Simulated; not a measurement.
# K2Au2S2, r2SCAN: a self-consistent calculation at fixed positions

Program: an electronic-structure code (development build), plane waves with its own PAW datasets. The cell is a known structure type with other elements put in, at an estimated volume, with no exact symmetry. It was generated, and needn't be a real material.

## Input

Lengths are in Å, energies in eV and positions fractional. Keys for the starting density, mixing and convergence are left out.

```yaml
crystal:
  lattice:
    - [3.13477308, 3.95877902, -0.00170817]
    - [3.1834414, -3.99786223, -0.03052839]
    - [0.03334173, -0.02393632, -6.74334768]
  atoms:
    - { symbol: K, position: [0.369196, 0.652539, 0.756671] }
    - { symbol: K, position: [0.653425, 0.389657, 0.263148] }
    - { symbol: Au, position: [0.998267, 0.992369, 0.010886] }
    - { symbol: Au, position: [0.975943, 0.979206, 0.491405] }
    - { symbol: S, position: [0.79065, 0.223166, 0.747639] }
    - { symbol: S, position: [0.221788, 0.778701, 0.235194] }
kpoints:
  mp_grid: { grid: [4, 4, 3], shift: [0.0, 0.0, 0.5] }
magnetization:
  spin_polarized: false
scf:
  occupations: { method: fermi_dirac }
  lower_state_search: "off"
hamiltonian:
  pseudopotentials: { kind: paw }
  xc: r2scan
basis:
  ecutwfc: 500
```

## Result

- Free energy: -31228.4895 eV per cell, -5204.7483 eV per atom (its zero depends on the PAW datasets)
- Energy extrapolated to zero smearing: -31228.4895 eV per cell
- Valence electrons: 68
- k-points at the start of the run: 26
- Spin: not polarised

Electrons near each atom are the smooth valence density's integral over a sphere (radii in Å: K 1.40, Au 1.40, S 1.32). The spheres may overlap, only waves up to 11 Å⁻¹ are summed, and the values aren't ionic charges.

| Atom | Electrons |
|---|---|
| K 1 | 7.83 |
| K 2 | 7.83 |
| Au 3 | 17.89 |
| Au 4 | 17.81 |
| S 5 | 5.29 |
| S 6 | 5.38 |

Long-wave Fourier components of the smooth valence density, as the integral over the cell of the density times exp(-iG·r), in electrons:

| h k l | d, Å | Re | Im |
|---|---|---|---|
| 0 0 1 | 6.743 | 0.08 | -2.04 |
| 0 1 0 | 4.977 | 23.7 | 4.04 |
| 1 0 0 | 4.918 | 24.6 | 3.08 |
| 0 1 1 | 4.028 | -0.95 | -0.82 |
| 0 1 -1 | 3.981 | 1.75 | 0.36 |
| 1 0 1 | 3.980 | 2.62 | -5.17 |
| 1 -1 0 | 3.978 | 19.5 | -0.11 |
| 1 0 -1 | 3.967 | -2.02 | -0.89 |
| 1 -1 -1 | 3.437 | 13.2 | 2.03 |
| 1 -1 1 | 3.416 | -13.6 | -2.38 |
| 0 0 2 | 3.372 | 8.16 | 0.32 |
| 1 1 0 | 3.159 | 39.6 | 1.78 |
| 1 1 1 | 2.872 | 0.18 | -3.58 |
| 1 1 -1 | 2.850 | 0.61 | -1.14 |

This state isn't known to be the ground state.
